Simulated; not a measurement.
# GeS7SrLi2Cd3As, PBE: a self-consistent calculation at fixed positions

Program: an electronic-structure code (development build), plane waves with its own PAW datasets. The cell is a stack of two films. It was generated, and needn't be a real material.

## Input

Lengths are in Å, energies in eV and positions fractional. Keys for the starting density, mixing and convergence are left out.

```yaml
crystal:
  lattice:
    - [5.983078, -0.040517, -0.056423]
    - [-2.021832, -5.569548, -0.021089]
    - [-0.103575, 0.079458, 10.899619]
  atoms:
    - { symbol: Ge, position: [0.16144, 0.234553, 0.403309] }
    - { symbol: S, position: [0.794104, 0.190816, 0.415236] }
    - { symbol: S, position: [0.127653, 0.827052, 0.379164] }
    - { symbol: S, position: [0.330276, 0.426329, 0.240179] }
    - { symbol: S, position: [0.784138, 0.963288, 0.107927] }
    - { symbol: Sr, position: [0.87046, 0.490632, 0.175266] }
    - { symbol: Li, position: [0.518748, 0.850012, 0.282549] }
    - { symbol: Li, position: [0.226454, 0.163406, 0.05648] }
    - { symbol: Cd, position: [0.082837, 0.697506, 0.664443] }
    - { symbol: Cd, position: [0.945468, 0.158543, 0.842045] }
    - { symbol: Cd, position: [0.589428, 0.55773, 0.837076] }
    - { symbol: As, position: [0.607026, 0.204787, 0.591532] }
    - { symbol: S, position: [0.36848, 0.952918, 0.875704] }
    - { symbol: S, position: [0.602947, 0.84503, 0.582484] }
    - { symbol: S, position: [0.232716, 0.206143, 0.575288] }
kpoints:
  mp_grid: { grid: [3, 3, 2], shift: [0.5, 0.0, 0.5] }
magnetization:
  spin_polarized: false
scf:
  occupations: { method: fermi_dirac }
  lower_state_search: "off"
hamiltonian:
  pseudopotentials: { kind: paw }
  xc: pbe
basis:
  ecutwfc: 420
```

## Result

- Free energy: -44186.3145 eV per cell, -2945.7543 eV per atom (its zero depends on the PAW datasets)
- Energy extrapolated to zero smearing: -44186.2443 eV per cell
- Valence electrons: 147
- k-points at the start of the run: 9
- Spin: not polarised

Electrons near each atom are the smooth valence density's integral over a sphere (radii in Å: Ge 1.40, S 1.32, Sr 1.40, Li 1.40, Cd 1.40, As 1.40). The spheres may overlap, only waves up to 11 Å⁻¹ are summed, and the values aren't ionic charges.

| Atom | Electrons |
|---|---|
| Ge 1 | 13.80 |
| S 2 | 5.56 |
| S 3 | 5.27 |
| S 4 | 5.41 |
| S 5 | 5.20 |
| Sr 6 | 8.00 |
| Li 7 | 2.75 |
| Li 8 | 2.61 |
| Cd 9 | 18.46 |
| Cd 10 | 18.52 |
| Cd 11 | 18.51 |
| As 12 | 14.32 |
| S 13 | 5.03 |
| S 14 | 5.34 |
| S 15 | 5.74 |

Long-wave Fourier components of the smooth valence density, as its integral over the cell times exp(-iG·r), in electrons:

| h k l | d, Å | Re | Im |
|---|---|---|---|
| 0 0 1 | 10.897 | -16.3 | 30.7 |
| 1 0 0 | 5.637 | 13.1 | 4.01 |
| 0 1 0 | 5.583 | 0.68 | -17.3 |
| 0 0 2 | 5.449 | -14.7 | 9.67 |
| 1 0 -1 | 5.054 | 6.96 | 17.5 |
| 0 1 -1 | 4.998 | 1.39 | 8.36 |
| 1 0 1 | 4.961 | -11.7 | 12.7 |
| 0 1 1 | 4.940 | -14.2 | 6.19 |
| 1 -1 0 | 4.864 | 5.33 | 2.82 |
| 1 -1 -1 | 4.453 | 9.63 | 13.4 |
| 1 -1 1 | 4.430 | 21.6 | 7.46 |
| 1 0 -2 | 3.963 | -9.95 | -4.08 |
| 0 1 -2 | 3.928 | 0.51 | -17.9 |
| 1 0 2 | 3.874 | -4.02 | -0.54 |

This state isn't known to be the ground state.
